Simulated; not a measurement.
# Mg2Dy4Si4, LDA: a self-consistent calculation at fixed positions

Program: an electronic-structure code (development build), plane waves with its own PAW datasets. The cell matches entry 1536974 of the Crystallography Open Database, at 1.044 times its volume per atom.

## Input

Lengths are in Å, energies in eV and positions fractional. Keys for the starting density, mixing and convergence are left out.

```yaml
crystal:
  lattice:
    - [7.24293861, 0.0, 0.0]
    - [0.0, 7.24293861, 0.0]
    - [0.0, 0.0, 4.25201132]
  atoms:
    - { symbol: Mg, position: [0.0, 0.0, 0.0] }
    - { symbol: Mg, position: [0.5, 0.5, 0.0] }
    - { symbol: Dy, position: [0.1782, 0.6782, 0.5] }
    - { symbol: Dy, position: [0.3218, 0.1782, 0.5] }
    - { symbol: Dy, position: [0.8218, 0.3218, 0.5] }
    - { symbol: Dy, position: [0.6782, 0.8218, 0.5] }
    - { symbol: Si, position: [0.38163, 0.88163, 0.0] }
    - { symbol: Si, position: [0.11837, 0.38163, 0.0] }
    - { symbol: Si, position: [0.61837, 0.11837, 0.0] }
    - { symbol: Si, position: [0.88163, 0.61837, 0.0] }
kpoints:
  mp_grid: { grid: [3, 3, 4], shift: [0.0, 0.0, 0.0] }
magnetization:
  spin_polarized: false
scf:
  occupations: { method: fermi_dirac }
  lower_state_search: "off"
hamiltonian:
  pseudopotentials: { kind: paw }
  xc: lda
basis:
  ecutwfc: 420
```

## Result

- Free energy: -47793.7983 eV per cell, -4779.3798 eV per atom (its zero depends on the PAW datasets)
- Energy extrapolated to zero smearing: -47792.2409 eV per cell
- Valence electrons: 116
- k-points at the start of the run: 9
- Spin: not polarised

Electrons near each atom are the smooth valence density's integral over a sphere (radii in Å: Mg 1.40, Dy 1.40, Si 1.40). The spheres may overlap, only waves up to 11 Å⁻¹ are summed, and the values aren't ionic charges.

| Atom | Electrons |
|---|---|
| Mg 1 | 8.94 |
| Mg 2 | 8.94 |
| Dy 3 | 17.93 |
| Dy 4 | 17.93 |
| Dy 5 | 17.93 |
| Dy 6 | 17.93 |
| Si 7 | 3.34 |
| Si 8 | 3.34 |
| Si 9 | 3.34 |
| Si 10 | 3.34 |

Long-wave Fourier components of the smooth valence density, as its integral over the cell times exp(-iG·r), in electrons:

| h k l | d, Å | Re | Im |
|---|---|---|---|
| 1 1 0 | 5.122 | -1.24 | 0.00 |
| 1 -1 0 | 5.122 | -1.24 | 0.00 |
| 0 0 1 | 4.252 | -36.9 | 0.00 |
| 0 2 0 | 3.622 | -19.4 | 0.00 |
| 2 0 0 | 3.622 | -19.4 | 0.00 |
| 1 1 1 | 3.272 | 22.0 | 0.00 |
| 1 1 -1 | 3.272 | 22.0 | 0.00 |
| 1 -1 1 | 3.272 | 22.0 | 0.00 |
| 1 -1 -1 | 3.272 | 22.0 | 0.00 |
| 1 2 0 | 3.239 | -33.9 | 0.00 |
| 1 -2 0 | 3.239 | 33.9 | 0.00 |
| 2 1 0 | 3.239 | 33.9 | 0.00 |
| 2 -1 0 | 3.239 | -33.9 | 0.00 |
| 0 2 1 | 2.757 | 43.3 | 0.00 |

This state isn't known to be the ground state.
